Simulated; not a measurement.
# O2C4SH8F2, r2SCAN: a self-consistent calculation at fixed positions

Program: an electronic-structure code (development build), plane waves with its own PAW datasets. The system is an isolated atom, molecule or cluster in a periodic box.

## Input

Lengths are in Å, energies in eV and positions fractional. Keys for the starting density, mixing and convergence are left out.

```yaml
crystal:
  lattice:
    - [10.762493, 0.0, 0.0]
    - [0.0, 13.034424, 0.0]
    - [0.0, 0.0, 11.734943]
  atoms:
    - { symbol: O, position: [0.586591507, 0.357618015, 0.419407838] }
    - { symbol: C, position: [0.508330058, 0.39065324, 0.5074155] }
    - { symbol: S, position: [0.384940303, 0.299092773, 0.532468807] }
    - { symbol: C, position: [0.44763501, 0.492268116, 0.470390098] }
    - { symbol: C, position: [0.583833558, 0.408163416, 0.615899532] }
    - { symbol: O, position: [0.542743403, 0.565333192, 0.442897378] }
    - { symbol: C, position: [0.483512138, 0.659189199, 0.410136901] }
    - { symbol: H, position: [0.537918145, 0.353963422, 0.347112542] }
    - { symbol: H, position: [0.346990879, 0.286509531, 0.423255315] }
    - { symbol: H, position: [0.39426984, 0.521360616, 0.539946074] }
    - { symbol: H, position: [0.392189281, 0.479615386, 0.39725133] }
    - { symbol: H, position: [0.629723555, 0.335538281, 0.637991787] }
    - { symbol: H, position: [0.524156117, 0.431954924, 0.681763551] }
    - { symbol: H, position: [0.653009121, 0.467623829, 0.596958681] }
    - { symbol: F, position: [0.413028138, 0.643207573, 0.318236449] }
    - { symbol: F, position: [0.415054923, 0.69727961, 0.494691169] }
    - { symbol: H, position: [0.557286801, 0.713490469, 0.391026442] }
kpoints:
  mp_grid: { grid: [1, 1, 1], shift: [0.0, 0.0, 0.0] }
magnetization:
  spin_polarized: false
scf:
  occupations: { method: fermi_dirac }
  lower_state_search: "off"
hamiltonian:
  pseudopotentials: { kind: paw }
  xc: r2scan
basis:
  ecutwfc: 500
```

## Result

- Free energy: -4795.0203 eV per cell, -282.0600 eV per atom (its zero depends on the PAW datasets)
- Energy extrapolated to zero smearing: -4795.0203 eV per cell
- Valence electrons: 56
- k-points at the start of the run: 1
- Spin: not polarised

Electrons near each atom are the smooth valence density's integral over a sphere (radii in Å: O 0.95, C 1.06, S 1.32, H 0.66, F 0.96). The spheres may overlap, only waves up to 11 Å⁻¹ are summed, and the values aren't ionic charges.

| Atom | Electrons |
|---|---|
| O 1 | 5.98 |
| C 2 | 4.76 |
| S 3 | 5.68 |
| C 4 | 4.84 |
| C 5 | 4.68 |
| O 6 | 5.97 |
| C 7 | 5.55 |
| H 8 | 0.98 |
| H 9 | 0.76 |
| H 10 | 0.92 |
| H 11 | 0.94 |
| H 12 | 0.87 |
| H 13 | 0.93 |
| H 14 | 0.86 |
| F 15 | 6.90 |
| F 16 | 6.90 |
| H 17 | 0.91 |

Long-wave Fourier components of the smooth valence density, as its integral over the cell times exp(-iG·r), in electrons:

| h k l | d, Å | Re | Im |
|---|---|---|---|
| 0 1 0 | 13.034 | -34.9 | 0.48 |
| 0 0 1 | 11.735 | -45.4 | -10.2 |
| 1 0 0 | 10.762 | -47.1 | -5.42 |
| 0 1 1 | 8.721 | 36.4 | 7.24 |
| 0 1 -1 | 8.721 | 19.6 | -4.97 |
| 1 1 0 | 8.299 | 35.6 | -1.34 |
| 1 -1 0 | 8.299 | 24.0 | 2.53 |
| 1 0 1 | 7.932 | 34.8 | 13.6 |
| 1 0 -1 | 7.932 | 41.6 | -4.92 |
| 1 1 1 | 6.776 | -32.1 | -8.15 |
| 1 1 -1 | 6.776 | -23.0 | 8.51 |
| 1 -1 1 | 6.776 | -10.8 | -3.43 |
| 1 -1 -1 | 6.776 | -30.3 | 2.28 |
| 0 2 0 | 6.517 | -3.07 | 0.23 |

This state isn't known to be the ground state.
